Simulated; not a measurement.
# Cd4Au4Eu4, PBE: a self-consistent calculation at fixed positions

Program: an electronic-structure code (development build), plane waves with its own PAW datasets. The cell matches entry 1510076 of the Crystallography Open Database, at 1.039 times its volume per atom.

## Input

Lengths are in Å, energies in eV and positions fractional. Keys for the starting density, mixing and convergence are left out.

```yaml
crystal:
  lattice:
    - [7.648436, 0.0, 0.0]
    - [0.0, 4.563439, 0.0]
    - [0.0, 0.0, 8.898194]
  atoms:
    - { symbol: Cd, position: [0.1453, 0.25, 0.062] }
    - { symbol: Cd, position: [0.3547, 0.75, 0.562] }
    - { symbol: Cd, position: [0.6453, 0.25, 0.438] }
    - { symbol: Cd, position: [0.8547, 0.75, 0.938] }
    - { symbol: Au, position: [0.26111, 0.25, 0.37497] }
    - { symbol: Au, position: [0.23889, 0.75, 0.87497] }
    - { symbol: Au, position: [0.76111, 0.25, 0.12503] }
    - { symbol: Au, position: [0.73889, 0.75, 0.62503] }
    - { symbol: Eu, position: [0.03654, 0.25, 0.68344] }
    - { symbol: Eu, position: [0.46346, 0.75, 0.18344] }
    - { symbol: Eu, position: [0.53654, 0.25, 0.81656] }
    - { symbol: Eu, position: [0.96346, 0.75, 0.31656] }
kpoints:
  mp_grid: { grid: [3, 4, 2], shift: [0.0, 0.0, 0.0] }
magnetization:
  spin_polarized: false
scf:
  occupations: { method: fermi_dirac }
  lower_state_search: "off"
hamiltonian:
  pseudopotentials: { kind: paw }
  xc: pbe
basis:
  ecutwfc: 420
```

## Result

- Free energy: -120662.0379 eV per cell, -10055.1698 eV per atom (its zero depends on the PAW datasets)
- Energy extrapolated to zero smearing: -120660.2257 eV per cell
- Valence electrons: 224
- k-points at the start of the run: 12
- Spin: not polarised

Electrons near each atom are the smooth valence density's integral over a sphere (radii in Å: Cd 1.40, Au 1.40, Eu 1.40). The spheres may overlap, only waves up to 11 Å⁻¹ are summed, and the values aren't ionic charges.

| Atom | Electrons |
|---|---|
| Cd 1 | 18.74 |
| Cd 2 | 18.74 |
| Cd 3 | 18.74 |
| Cd 4 | 18.74 |
| Au 5 | 17.83 |
| Au 6 | 17.83 |
| Au 7 | 17.83 |
| Au 8 | 17.83 |
| Eu 9 | 14.67 |
| Eu 10 | 14.67 |
| Eu 11 | 14.67 |
| Eu 12 | 14.67 |

Long-wave Fourier components of the smooth valence density, as its integral over the cell times exp(-iG·r), in electrons:

| h k l | d, Å | Re | Im |
|---|---|---|---|
| 1 0 1 | 5.800 | 21.1 | 0.00 |
| 1 0 -1 | 5.800 | 21.1 | 0.00 |
| 0 0 2 | 4.449 | 13.0 | 0.00 |
| 0 1 1 | 4.061 | -21.3 | 0.00 |
| 0 1 -1 | 4.061 | 21.3 | 0.00 |
| 1 0 2 | 3.846 | 13.8 | 0.00 |
| 1 0 -2 | 3.846 | -13.8 | 0.00 |
| 2 0 0 | 3.824 | -29.7 | 0.00 |
| 1 1 1 | 3.587 | -1.87 | 0.00 |
| 1 1 -1 | 3.587 | -1.87 | 0.00 |
| 1 -1 1 | 3.587 | 1.87 | 0.00 |
| 1 -1 -1 | 3.587 | 1.87 | 0.00 |
| 2 0 1 | 3.514 | 1.08 | 0.00 |
| 2 0 -1 | 3.514 | -1.08 | 0.00 |

This state isn't known to be the ground state.
